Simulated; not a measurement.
# S8Zn2In4, a composed functional: a self-consistent calculation at fixed positions

Program: an electronic-structure code (development build), plane waves with its own PAW datasets. The cell is a known structure type with other elements put in, at an estimated volume, with no exact symmetry. It was generated, and needn't be a real material.

## Input

Lengths are in Å, energies in eV and positions fractional. Keys for the starting density, mixing and convergence are left out.

```yaml
crystal:
  lattice:
    - [-0.09308496, 5.26650857, 5.1836881]
    - [5.18704249, -0.03874197, 5.12934511]
    - [5.25319762, 5.2783207, -0.10489609]
  atoms:
    - { symbol: S, position: [0.393635, 0.36283, 0.391753] }
    - { symbol: S, position: [0.413767, 0.855447, 0.873315] }
    - { symbol: S, position: [0.38048, 0.397824, 0.833394] }
    - { symbol: S, position: [0.870551, 0.389716, 0.851347] }
    - { symbol: S, position: [0.834843, 0.394975, 0.381406] }
    - { symbol: S, position: [0.858118, 0.875971, 0.864591] }
    - { symbol: S, position: [0.346889, 0.826254, 0.415162] }
    - { symbol: S, position: [0.872013, 0.85476, 0.419302] }
    - { symbol: Zn, position: [0.497321, 0.520992, 0.449402] }
    - { symbol: Zn, position: [0.762366, 0.72457, 0.745684] }
    - { symbol: In, position: [0.11771, 0.135846, 0.106266] }
    - { symbol: In, position: [0.643283, 0.118851, 0.083375] }
    - { symbol: In, position: [0.062492, 0.141198, 0.651732] }
    - { symbol: In, position: [0.151595, 0.576676, 0.133962] }
kpoints:
  mp_grid: { grid: [3, 3, 3], shift: [0.0, 0.0, 0.0] }
magnetization:
  spin_polarized: false
scf:
  occupations: { method: fermi_dirac }
  lower_state_search: "off"
hamiltonian:
  pseudopotentials: { kind: paw }
  xc: { exchange: { rpbe: 0.54, pbe: 0.46 }, correlation: pbesol }
basis:
  ecutwfc: 420
```

## Result

- Free energy: -36355.5415 eV per cell, -2596.8244 eV per atom (its zero depends on the PAW datasets)
- Energy extrapolated to zero smearing: -36355.5064 eV per cell
- Valence electrons: 124
- k-points at the start of the run: 14
- Spin: not polarised

Electrons near each atom are the smooth valence density's integral over a sphere (radii in Å: S 1.32, Zn 1.40, In 1.40). The spheres may overlap, only waves up to 11 Å⁻¹ are summed, and the values aren't ionic charges.

| Atom | Electrons |
|---|---|
| S 1 | 5.58 |
| S 2 | 5.36 |
| S 3 | 5.33 |
| S 4 | 5.66 |
| S 5 | 5.48 |
| S 6 | 5.49 |
| S 7 | 5.59 |
| S 8 | 5.47 |
| Zn 9 | 12.72 |
| Zn 10 | 12.42 |
| In 11 | 11.28 |
| In 12 | 11.34 |
| In 13 | 11.45 |
| In 14 | 11.29 |

Long-wave Fourier components of the smooth valence density, as its integral over the cell times exp(-iG·r), in electrons:

| h k l | d, Å | Re | Im |
|---|---|---|---|
| 0 0 1 | 6.139 | 4.57 | -0.13 |
| 1 0 0 | 6.120 | 5.67 | 0.67 |
| 0 1 0 | 6.036 | -2.77 | -4.22 |
| 1 1 1 | 5.977 | 0.80 | 1.62 |
| 1 0 1 | 5.292 | -5.52 | 4.10 |
| 0 1 1 | 5.265 | 4.19 | -0.26 |
| 1 1 0 | 5.207 | 3.84 | -1.23 |
| 1 0 -1 | 3.760 | 20.1 | -5.84 |
| 1 -1 0 | 3.742 | 18.3 | 9.54 |
| 0 1 -1 | 3.730 | 18.7 | -10.8 |
| 1 1 2 | 3.722 | 17.0 | 9.35 |
| 2 1 1 | 3.693 | 17.3 | 5.65 |
| 1 2 1 | 3.647 | 18.8 | -0.66 |
| 1 -1 -1 | 3.202 | -19.4 | -13.3 |

This state isn't known to be the ground state.
